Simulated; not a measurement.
# K4Cl4, a composed functional: a self-consistent calculation at fixed positions

Program: an electronic-structure code (development build), plane waves with its own PAW datasets. The cell is a known structure type with other elements put in, at an estimated volume. It was generated, and needn't be a real material.

## Input

Lengths are in Å, energies in eV and positions fractional. Keys for the starting density, mixing and convergence are left out.

```yaml
crystal:
  lattice:
    - [7.877598, 0.0, 0.0]
    - [0.0, 4.57454, 0.0]
    - [0.0, 0.0, 8.121772]
  atoms:
    - { symbol: K, position: [0.08454, 0.74738, 0.98765] }
    - { symbol: K, position: [0.58454, 0.25262, 0.98765] }
    - { symbol: K, position: [0.91546, 0.25262, 0.48765] }
    - { symbol: K, position: [0.41546, 0.74738, 0.48765] }
    - { symbol: Cl, position: [0.24904, 0.24785, 0.73788] }
    - { symbol: Cl, position: [0.74904, 0.75215, 0.73788] }
    - { symbol: Cl, position: [0.75096, 0.75215, 0.23788] }
    - { symbol: Cl, position: [0.25096, 0.24785, 0.23788] }
kpoints:
  mp_grid: { grid: [3, 4, 3], shift: [0.0, 0.5, 0.5] }
magnetization:
  spin_polarized: false
scf:
  occupations: { method: fermi_dirac }
  lower_state_search: "off"
hamiltonian:
  pseudopotentials: { kind: paw }
  xc: { exchange: pbe, correlation: vwn5 }
basis:
  ecutwfc: 420
```

## Result

- Free energy: -10642.0712 eV per cell, -1330.2589 eV per atom (its zero depends on the PAW datasets)
- Energy extrapolated to zero smearing: -10642.0712 eV per cell
- Valence electrons: 64
- k-points at the start of the run: 8
- Spin: not polarised

Electrons near each atom are the smooth valence density's integral over a sphere (radii in Å: K 1.40, Cl 1.28). The spheres may overlap, only waves up to 11 Å⁻¹ are summed, and the values aren't ionic charges.

| Atom | Electrons |
|---|---|
| K 1 | 7.80 |
| K 2 | 7.80 |
| K 3 | 7.80 |
| K 4 | 7.80 |
| Cl 5 | 6.22 |
| Cl 6 | 6.22 |
| Cl 7 | 6.22 |
| Cl 8 | 6.22 |

Long-wave Fourier components of the smooth valence density, as its integral over the cell times exp(-iG·r), in electrons:

| h k l | d, Å | Re | Im |
|---|---|---|---|
| 0 1 0 | 4.574 | -0.14 | 0.00 |
| 0 0 2 | 4.061 | 4.88 | 0.82 |
| 1 1 0 | 3.956 | -7.11 | 0.00 |
| 1 -1 0 | 3.956 | 7.11 | 0.00 |
| 2 0 0 | 3.939 | -7.55 | 0.00 |
| 1 1 1 | 3.557 | -1.45 | 20.0 |
| 1 1 -1 | 3.557 | 1.45 | 20.0 |
| 1 -1 1 | 3.557 | 1.45 | -20.0 |
| 1 -1 -1 | 3.557 | -1.45 | -20.0 |
| 2 0 1 | 3.544 | 1.78 | -20.2 |
| 2 0 -1 | 3.544 | -1.78 | -20.2 |
| 0 1 2 | 3.037 | -0.53 | -0.08 |
| 0 1 -2 | 3.037 | -0.53 | 0.08 |
| 2 1 0 | 2.985 | -0.35 | 0.00 |

This state isn't known to be the ground state.
